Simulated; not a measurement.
# MnPtSb, a composed functional: a self-consistent calculation at fixed positions

Program: an electronic-structure code (development build), plane waves with its own PAW datasets. The cell is a known structure type with other elements put in, then strained and with its atoms displaced. It was generated, and needn't be a real material.

## Input

Lengths are in Å, energies in eV and positions fractional. Keys for the starting density, mixing and convergence are left out.

```yaml
crystal:
  lattice:
    - [-0.108385, 2.99306, 3.095612]
    - [3.164606, -0.073814, 3.061042]
    - [3.156909, 2.950792, -0.066117]
  atoms:
    - { symbol: Mn, position: [0.485144, 0.544553, 0.42131] }
    - { symbol: Pt, position: [0.217128, 0.327109, 0.243534] }
    - { symbol: Sb, position: [0.956496, 0.936808, 0.032541] }
kpoints:
  mp_grid: { grid: [5, 5, 5], shift: [0.5, 0.0, 0.0] }
magnetization:
  spin_polarized: false
scf:
  occupations: { method: fermi_dirac }
  lower_state_search: "off"
hamiltonian:
  pseudopotentials: { kind: paw }
  xc: { exchange: r2scan, correlation: pbe }
basis:
  ecutwfc: 500
```

## Result

- Free energy: -22933.8561 eV per cell, -7644.6187 eV per atom (its zero depends on the PAW datasets)
- Energy extrapolated to zero smearing: -22933.7999 eV per cell
- Valence electrons: 48
- k-points at the start of the run: 63
- Spin: not polarised

Electrons near each atom are the smooth valence density's integral over a sphere (radii in Å: Mn 1.40, Pt 1.40, Sb 1.40). The spheres may overlap, only waves up to 11 Å⁻¹ are summed, and the values aren't ionic charges.

| Atom | Electrons |
|---|---|
| Mn 1 | 14.44 |
| Pt 2 | 17.42 |
| Sb 3 | 13.45 |

Long-wave Fourier components of the smooth valence density, as its integral over the cell times exp(-iG·r), in electrons:

| h k l | d, Å | Re | Im |
|---|---|---|---|
| 1 0 0 | 3.657 | 0.97 | -10.8 |
| 0 1 0 | 3.609 | -7.62 | -4.01 |
| 0 0 1 | 3.593 | 0.36 | -20.1 |
| 1 1 1 | 3.495 | 1.01 | 13.0 |
| 0 1 1 | 3.212 | 9.33 | 9.10 |
| 1 1 0 | 3.110 | 6.74 | 6.75 |
| 1 0 1 | 3.007 | 6.90 | 3.73 |
| 1 0 -1 | 2.271 | 21.5 | 1.08 |
| 1 -1 0 | 2.238 | 20.2 | 7.15 |
| 1 2 1 | 2.199 | 18.0 | 0.19 |
| 0 1 -1 | 2.174 | 17.3 | -5.76 |
| 1 1 2 | 2.155 | 18.9 | 6.10 |
| 2 1 1 | 2.150 | 19.3 | 7.21 |
| 1 -1 -1 | 1.956 | -5.43 | 6.13 |

This state isn't known to be the ground state.
